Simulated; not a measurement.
# HfCo2Sn, PBE: a self-consistent calculation at fixed positions

Program: an electronic-structure code (development build), plane waves with its own PAW datasets. The cell is a known structure type with other elements put in, at an estimated volume, with no exact symmetry. It was generated, and needn't be a real material.

## Input

Lengths are in Å, energies in eV and positions fractional. Keys for the starting density, mixing and convergence are left out.

```yaml
crystal:
  lattice:
    - [-0.002717, 3.091027, 3.10401]
    - [3.098834, -0.005059, 3.106351]
    - [3.093092, 3.087627, 0.000683]
  atoms:
    - { symbol: Hf, position: [0.980756, 0.994432, 0.041149] }
    - { symbol: Co, position: [0.212564, 0.27448, 0.251681], spin: 1.77, spin_axis: [0.0, 0.0, 1.0] }
    - { symbol: Co, position: [0.709052, 0.759573, 0.779329], spin: 1.77, spin_axis: [0.86603, 0.0, 0.5] }
    - { symbol: Sn, position: [0.505985, 0.539672, 0.460526] }
kpoints:
  mp_grid: { grid: [5, 5, 5], shift: [0.5, 0.5, 0.5] }
magnetization:
  noncollinear: true
  spin_orbit: false
scf:
  occupations: { method: fermi_dirac, width: 0.0566 }
hamiltonian:
  pseudopotentials: { kind: paw }
  xc: pbe
basis:
  ecutwfc: 420
```

## Result

The moments were held by a constraint that the input above leaves out: spin_locking {"lock_directions": true}.

- Free energy: -31998.7618 eV per cell, -7999.6904 eV per atom (its zero depends on the PAW datasets)
- Energy extrapolated to zero smearing: -31998.7468 eV per cell
- Valence electrons: 74
- k-points at the start of the run: 63
- Spin: spinor wavefunctions
- Total spin moment of the cell: about (0.8, 0.0, 1.4) μB

Electrons near each atom are the smooth valence density's integral over a sphere (radii in Å: Hf 1.40, Co 1.39, Sn 1.40). The spheres may overlap, only waves up to 11 Å⁻¹ are summed, and the values aren't ionic charges. The spin moments are the program's own, under a smooth weight round each atom that overlaps its neighbours', so an atom can show some of a neighbour's spin and they needn't add up to the total.

| Atom | Electrons | Spin moment (x, y, z), μB |
|---|---|---|
| Hf 1 | 24.18 | -0.01, 0.00, -0.01 |
| Co 2 | 16.96 | 0.01, 0.00, 0.87 |
| Co 3 | 16.97 | 0.75, 0.00, 0.44 |
| Sn 4 | 12.61 | 0.01, 0.00, 0.02 |

Long-wave Fourier components of the smooth valence density, as the integral over the cell of the density times exp(-iG·r), in electrons:

| h k l | d, Å | Re | Im |
|---|---|---|---|
| 0 1 0 | 3.582 | 8.94 | 3.14 |
| 1 0 0 | 3.579 | 9.52 | 2.61 |
| 1 1 1 | 3.575 | 9.05 | -1.66 |
| 0 0 1 | 3.574 | 12.0 | -7.48 |
| 1 1 0 | 3.105 | 0.19 | -3.21 |
| 0 1 1 | 3.097 | 0.56 | 1.28 |
| 1 0 1 | 3.092 | 0.44 | -4.52 |
| 1 2 1 | 2.194 | 39.5 | -3.91 |
| 1 0 -1 | 2.192 | 37.4 | 10.2 |
| 0 1 -1 | 2.191 | 38.4 | 0.89 |
| 1 -1 0 | 2.191 | 38.4 | 9.51 |
| 2 1 1 | 2.190 | 39.0 | 5.67 |
| 1 1 2 | 2.185 | 38.6 | -4.64 |
| 1 2 0 | 1.872 | 8.77 | 4.59 |
